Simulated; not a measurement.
# LaIn3Ga2Se8, BLYP: a self-consistent calculation at fixed positions

Program: an electronic-structure code (development build), plane waves with its own PAW datasets. The cell is a slab in vacuum. It was generated, and needn't be a real material.

## Input

Lengths are in Å, energies in eV and positions fractional. Keys for the starting density, mixing and convergence are left out.

```yaml
crystal:
  lattice:
    - [6.246067, 0.0, 0.0]
    - [-0.045539, -7.910858, 0.0]
    - [0.0, 0.0, 19.538072]
  atoms:
    - { symbol: La, position: [0.516088, 0.198658, 0.143888] }
    - { symbol: In, position: [0.99174, 0.980228, 0.318986] }
    - { symbol: In, position: [0.981202, 0.715252, 0.155191] }
    - { symbol: In, position: [0.964779, 0.455746, 0.331049] }
    - { symbol: Ga, position: [0.583676, 0.717347, 0.028765] }
    - { symbol: Ga, position: [0.384858, 0.734936, 0.261964] }
    - { symbol: Se, position: [0.258376, 0.693846, 0.033944] }
    - { symbol: Se, position: [0.73633, 0.715687, 0.268824] }
    - { symbol: Se, position: [0.752656, 0.480259, 0.095064] }
    - { symbol: Se, position: [0.787902, 0.934804, 0.084106] }
    - { symbol: Se, position: [0.738358, 0.186675, 0.264496] }
    - { symbol: Se, position: [0.219919, 0.947199, 0.214686] }
    - { symbol: Se, position: [0.241703, 0.227577, 0.019443] }
    - { symbol: Se, position: [0.206075, 0.48605, 0.21234] }
kpoints:
  mp_grid: { grid: [3, 3, 1], shift: [0.0, 0.0, 0.0] }
magnetization:
  spin_polarized: false
scf:
  occupations: { method: gaussian, width: 0.0568 }
  lower_state_search: "off"
hamiltonian:
  pseudopotentials: { kind: paw }
  xc: blyp
basis:
  ecutwfc: 420
```

## Result

- Free energy: -74540.7432 eV per cell, -5324.3388 eV per atom (its zero depends on the PAW datasets)
- Energy extrapolated to zero smearing: -74540.7331 eV per cell
- Valence electrons: 204
- k-points at the start of the run: 5
- Spin: not polarised

Electrons near each atom are the smooth valence density's integral over a sphere (radii in Å: La 1.40, In 1.40, Ga 1.40, Se 1.40). The spheres may overlap, only waves up to 11 Å⁻¹ are summed, and the values aren't ionic charges.

| Atom | Electrons |
|---|---|
| La 1 | 8.24 |
| In 2 | 11.54 |
| In 3 | 11.60 |
| In 4 | 11.38 |
| Ga 5 | 12.35 |
| Ga 6 | 12.37 |
| Se 7 | 15.17 |
| Se 8 | 15.24 |
| Se 9 | 15.09 |
| Se 10 | 15.11 |
| Se 11 | 15.13 |
| Se 12 | 15.37 |
| Se 13 | 14.68 |
| Se 14 | 15.11 |

Long-wave Fourier components of the smooth valence density, as its integral over the cell times exp(-iG·r), in electrons:

| h k l | d, Å | Re | Im |
|---|---|---|---|
| 0 0 1 | 19.538 | 75.7 | -141 |
| 0 0 2 | 9.769 | -37.0 | -48.5 |
| 0 1 0 | 7.911 | -5.28 | 32.3 |
| 0 1 1 | 7.333 | 17.2 | 16.6 |
| 0 1 -1 | 7.333 | -27.8 | 14.3 |
| 0 0 3 | 6.513 | 28.6 | 10.3 |
| 1 0 0 | 6.246 | 14.1 | 3.64 |
| 0 1 2 | 6.148 | 6.72 | -1.28 |
| 0 1 -2 | 6.148 | -18.2 | -9.49 |
| 1 0 1 | 5.949 | -3.41 | -25.2 |
| 1 0 -1 | 5.949 | -22.6 | 9.76 |
| 1 0 2 | 5.262 | -16.2 | 3.22 |
| 1 0 -2 | 5.262 | -17.3 | -17.6 |
| 0 1 3 | 5.028 | -2.20 | 10.7 |

This state isn't known to be the ground state.
